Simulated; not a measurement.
# Ge, r2SCAN: a self-consistent calculation at fixed positions

Program: an electronic-structure code (development build), plane waves with its own PAW datasets. The cell is a known structure type with other elements put in, at an estimated volume. It was generated, and needn't be a real material.

## Input

Lengths are in Å, energies in eV and positions fractional. Keys for the starting density, mixing and convergence are left out.

```yaml
crystal:
  lattice:
    - [0.0, 2.053328, 2.053328]
    - [2.053328, 0.0, 2.053328]
    - [2.053328, 2.053328, 0.0]
  atoms:
    - { symbol: Ge, position: [0.0, 0.0, 0.0] }
kpoints:
  mp_grid: { grid: [7, 7, 7], shift: [0.0, 0.0, 0.0] }
magnetization:
  spin_polarized: false
scf:
  occupations: { method: fermi_dirac }
  lower_state_search: "off"
hamiltonian:
  pseudopotentials: { kind: paw }
  xc: r2scan
basis:
  ecutwfc: 500
```

## Result

- Free energy: -4302.2831 eV per cell, -4302.2831 eV per atom (its zero depends on the PAW datasets)
- Energy extrapolated to zero smearing: -4302.2752 eV per cell
- Valence electrons: 14
- k-points at the start of the run: 20
- Spin: not polarised

Electrons near each atom are the smooth valence density's integral over a sphere (radii in Å: Ge 1.40). The spheres may overlap, only waves up to 11 Å⁻¹ are summed, and the values aren't ionic charges.

| Atom | Electrons |
|---|---|
| Ge 1 | 12.81 |

Long-wave Fourier components of the smooth valence density, as its integral over the cell times exp(-iG·r), in electrons:

| h k l | d, Å | Re | Im |
|---|---|---|---|
| 0 0 1 | 2.371 | 8.28 | 0.00 |
| 0 1 0 | 2.371 | 8.28 | 0.00 |
| 1 0 0 | 2.371 | 8.28 | 0.00 |
| 1 1 1 | 2.371 | 8.28 | 0.00 |
| 0 1 1 | 2.053 | 7.41 | 0.00 |
| 1 0 1 | 2.053 | 7.41 | 0.00 |
| 1 1 0 | 2.053 | 7.41 | 0.00 |
| 0 1 -1 | 1.452 | 5.45 | 0.00 |
| 1 0 -1 | 1.452 | 5.45 | 0.00 |
| 1 1 2 | 1.452 | 5.45 | 0.00 |
| 1 -1 0 | 1.452 | 5.45 | 0.00 |
| 1 2 1 | 1.452 | 5.45 | 0.00 |
| 2 1 1 | 1.452 | 5.45 | 0.00 |
| 0 1 2 | 1.238 | 4.50 | 0.00 |

This state isn't known to be the ground state.
